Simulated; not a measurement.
# Na2Tm2Cd2Te5, r2SCAN: a self-consistent calculation at fixed positions

Program: an electronic-structure code (development build), plane waves with its own PAW datasets. The cell is a crystal's, with a point defect. It was generated, and needn't be a real material.

## Input

Lengths are in Å, energies in eV and positions fractional. Keys for the starting density, mixing and convergence are left out.

```yaml
crystal:
  lattice:
    - [4.330912, 0.026944, 0.031094]
    - [2.114603, -8.08571, -0.01919]
    - [-0.081597, -0.048298, -11.213999]
  atoms:
    - { symbol: Na, position: [0.20551, 0.491931, 0.248331] }
    - { symbol: Na, position: [0.762975, 0.493448, 0.748193] }
    - { symbol: Tm, position: [0.97369, 0.012314, 0.497215] }
    - { symbol: Tm, position: [0.020864, 0.000697, 0.993619] }
    - { symbol: Cd, position: [0.439764, 0.077185, 0.752606] }
    - { symbol: Cd, position: [0.544996, 0.925263, 0.262798] }
    - { symbol: Te, position: [0.386772, 0.231462, 0.542811] }
    - { symbol: Te, position: [0.630146, 0.761751, 0.042573] }
    - { symbol: Te, position: [0.599091, 0.774115, 0.455567] }
    - { symbol: Te, position: [0.073349, 0.861165, 0.74842] }
    - { symbol: Te, position: [0.947743, 0.126903, 0.252543] }
kpoints:
  mp_grid: { grid: [4, 3, 2], shift: [0.0, 0.5, 0.5] }
magnetization:
  spin_polarized: false
scf:
  occupations: { method: fermi_dirac, width: 0.0242 }
  lower_state_search: standard
hamiltonian:
  pseudopotentials: { kind: paw }
  xc: r2scan
basis:
  ecutwfc: 500
```

## Result

- Free energy: -80339.9004 eV per cell, -7303.6273 eV per atom (its zero depends on the PAW datasets)
- Energy extrapolated to zero smearing: -80339.8620 eV per cell
- Valence electrons: 184
- k-points at the start of the run: 12
- Spin: not polarised

Electrons near each atom are the smooth valence density's integral over a sphere (radii in Å: Na 1.40, Tm 1.40, Cd 1.40, Te 1.40). The spheres may overlap, only waves up to 11 Å⁻¹ are summed, and the values aren't ionic charges.

| Atom | Electrons |
|---|---|
| Na 1 | 8.06 |
| Na 2 | 8.07 |
| Tm 3 | 21.03 |
| Tm 4 | 20.87 |
| Cd 5 | 18.82 |
| Cd 6 | 18.99 |
| Te 7 | 14.28 |
| Te 8 | 14.23 |
| Te 9 | 14.31 |
| Te 10 | 14.26 |
| Te 11 | 14.31 |

Long-wave Fourier components of the smooth valence density, as its integral over the cell times exp(-iG·r), in electrons:

| h k l | d, Å | Re | Im |
|---|---|---|---|
| 0 0 1 | 11.213 | -16.5 | -3.63 |
| 0 1 0 | 8.098 | 84.3 | 12.7 |
| 0 1 1 | 6.592 | 3.14 | 13.8 |
| 0 1 -1 | 6.539 | -10.8 | 15.3 |
| 0 0 2 | 5.606 | -2.65 | -1.16 |
| 0 1 2 | 4.628 | 3.38 | 14.9 |
| 0 1 -2 | 4.591 | 17.5 | 4.24 |
| 1 0 0 | 4.196 | 3.83 | 5.85 |
| 1 1 0 | 4.170 | -2.63 | -11.1 |
| 0 2 0 | 4.049 | 32.3 | 0.44 |
| 1 0 -1 | 3.951 | -0.63 | 1.83 |
| 1 1 -1 | 3.924 | 14.4 | -14.9 |
| 1 0 1 | 3.909 | 21.6 | 4.04 |
| 1 1 1 | 3.894 | 1.28 | -5.25 |

This state isn't known to be the ground state.
